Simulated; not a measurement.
# Fe4Si2O8, PBE +U: a self-consistent calculation at fixed positions

Program: an electronic-structure code (development build), plane waves with its own PAW datasets. The cell matches entry 9005825 of the Crystallography Open Database, at 0.963 times its volume per atom.

## Input

Lengths are in Å, energies in eV and positions fractional. Keys for the starting density, mixing and convergence are left out.

```yaml
crystal:
  lattice:
    - [0.0, 4.10399595, 4.10399595]
    - [4.10399595, 0.0, 4.10399595]
    - [4.10399595, 4.10399595, 0.0]
  atoms:
    - { symbol: Fe, position: [0.625, 0.625, 0.625] }
    - { symbol: Fe, position: [0.125, 0.625, 0.625] }
    - { symbol: Fe, position: [0.625, 0.625, 0.125] }
    - { symbol: Fe, position: [0.625, 0.125, 0.625] }
    - { symbol: Si, position: [0.0, 0.0, 0.0] }
    - { symbol: Si, position: [0.25, 0.25, 0.25] }
    - { symbol: O, position: [0.3657, 0.3657, 0.3657] }
    - { symbol: O, position: [0.3471, 0.8843, 0.8843] }
    - { symbol: O, position: [0.3657, 0.3657, 0.9029] }
    - { symbol: O, position: [0.8843, 0.3471, 0.8843] }
    - { symbol: O, position: [0.9029, 0.3657, 0.3657] }
    - { symbol: O, position: [0.8843, 0.8843, 0.8843] }
    - { symbol: O, position: [0.3657, 0.9029, 0.3657] }
    - { symbol: O, position: [0.8843, 0.8843, 0.3471] }
kpoints:
  mp_grid: { grid: [4, 4, 4], shift: [0.0, 0.0, 0.0] }
magnetization:
  spin_polarized: true
scf:
  occupations: { method: gaussian, width: 0.1286 }
hamiltonian:
  pseudopotentials: { kind: paw }
  xc: pbe
  hubbard:
    projectors: all-electron-ortho-atomic
    sites: [{ species: Fe, l: d, u_eff: 1.76 }]
basis:
  ecutwfc: 420
```

## Result

- Free energy: -23734.1627 eV per cell, -1695.2973 eV per atom (its zero depends on the PAW datasets)
- Energy extrapolated to zero smearing: -23734.1627 eV per cell
- Valence electrons: 120
- k-points at the start of the run: 36 (the crystal's symmetry wasn't imposed)
- Spin: collinear
- Total spin moment of the cell: about -8.0 μB

Electrons near each atom are the smooth valence density's integral over a sphere (radii in Å: Fe 1.40, Si 1.40, O 0.95). The spheres may overlap, only waves up to 11 Å⁻¹ are summed, and the values aren't ionic charges. The spin moments are the program's own, from other spheres that don't overlap.

| Atom | Electrons | Spin moment, μB |
|---|---|---|
| Fe 1 | 15.50 | -3.41 |
| Fe 2 | 15.50 | -3.41 |
| Fe 3 | 15.50 | 3.38 |
| Fe 4 | 15.50 | -3.41 |
| Si 5 | 6.95 | -0.01 |
| Si 6 | 6.95 | -0.01 |
| O 7 | 5.85 | -0.04 |
| O 8 | 5.85 | -0.04 |
| O 9 | 5.85 | -0.11 |
| O 10 | 5.85 | -0.04 |
| O 11 | 5.85 | -0.04 |
| O 12 | 5.85 | -0.04 |
| O 13 | 5.85 | -0.04 |
| O 14 | 5.85 | -0.11 |

Long-wave Fourier components of the smooth valence density, as its integral over the cell times exp(-iG·r), in electrons:

| h k l | d, Å | Re | Im |
|---|---|---|---|
| 0 0 1 | 4.739 | -14.4 | 14.4 |
| 0 1 0 | 4.739 | -14.4 | 14.4 |
| 1 0 0 | 4.739 | -14.4 | 14.4 |
| 1 1 1 | 4.739 | -14.4 | -14.4 |
| 0 1 1 | 4.104 | 0.00 | -0.05 |
| 1 0 1 | 4.104 | 0.00 | -0.05 |
| 1 1 0 | 4.104 | 0.00 | 0.05 |
| 0 1 -1 | 2.902 | 2.22 | 0.00 |
| 1 0 -1 | 2.902 | 2.22 | 0.00 |
| 1 1 2 | 2.902 | 2.22 | 0.00 |
| 1 2 1 | 2.902 | 2.26 | 0.00 |
| 1 -1 0 | 2.902 | 2.26 | 0.00 |
| 2 1 1 | 2.902 | 2.26 | 0.00 |
| 0 1 2 | 2.475 | 15.3 | 15.3 |

This state isn't known to be the ground state.
